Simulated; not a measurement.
# Tl3Sm, PBE: a self-consistent calculation at fixed positions

Program: an electronic-structure code (development build), plane waves with its own PAW datasets. The cell is strained, with displaced atoms. It was generated, and needn't be a real material.

## Input

Lengths are in Å, energies in eV and positions fractional. Keys for the starting density, mixing and convergence are left out.

```yaml
crystal:
  lattice:
    - [4.709707, -0.054252, -0.004345]
    - [-0.054252, 4.780506, 0.017052]
    - [-0.004345, 0.017052, 4.762095]
  atoms:
    - { symbol: Tl, position: [0.93805, 0.50992, 0.533988] }
    - { symbol: Tl, position: [0.545441, 0.05046, 0.500065] }
    - { symbol: Tl, position: [0.543085, 0.450585, 0.95579] }
    - { symbol: Sm, position: [0.968199, 0.98018, 0.009539] }
kpoints:
  mp_grid: { grid: [4, 4, 4], shift: [0.5, 0.5, 0.5] }
magnetization:
  spin_polarized: false
scf:
  occupations: { method: fermi_dirac }
  lower_state_search: "off"
hamiltonian:
  pseudopotentials: { kind: paw }
  xc: pbe
basis:
  ecutwfc: 420
```

## Result

- Free energy: -42572.3519 eV per cell, -10643.0880 eV per atom (its zero depends on the PAW datasets)
- Energy extrapolated to zero smearing: -42571.9612 eV per cell
- Valence electrons: 55
- k-points at the start of the run: 32
- Spin: not polarised

Electrons near each atom are the smooth valence density's integral over a sphere (radii in Å: Tl 1.40, Sm 1.40). The spheres may overlap, only waves up to 11 Å⁻¹ are summed, and the values aren't ionic charges.

| Atom | Electrons |
|---|---|
| Tl 1 | 11.42 |
| Tl 2 | 11.41 |
| Tl 3 | 11.43 |
| Sm 4 | 13.74 |

Long-wave Fourier components of the smooth valence density, as its integral over the cell times exp(-iG·r), in electrons:

| h k l | d, Å | Re | Im |
|---|---|---|---|
| 0 1 0 | 4.779 | 2.13 | -3.95 |
| 0 0 1 | 4.762 | 2.05 | 4.06 |
| 1 0 0 | 4.709 | 1.97 | 11.5 |
| 1 -1 0 | 3.393 | 1.27 | -7.13 |
| 0 1 1 | 3.385 | 3.19 | -3.40 |
| 0 1 -1 | 3.361 | 1.94 | 5.04 |
| 1 0 -1 | 3.351 | 3.63 | -0.03 |
| 1 0 1 | 3.345 | 1.48 | -2.16 |
| 1 1 0 | 3.317 | 3.02 | 5.24 |
| 1 -1 -1 | 2.772 | 23.2 | 0.40 |
| 1 -1 1 | 2.755 | 26.2 | -0.06 |
| 1 1 1 | 2.726 | 24.6 | 1.17 |
| 1 1 -1 | 2.717 | 23.5 | 1.15 |
| 0 2 0 | 2.390 | 19.9 | 0.91 |

This state isn't known to be the ground state.
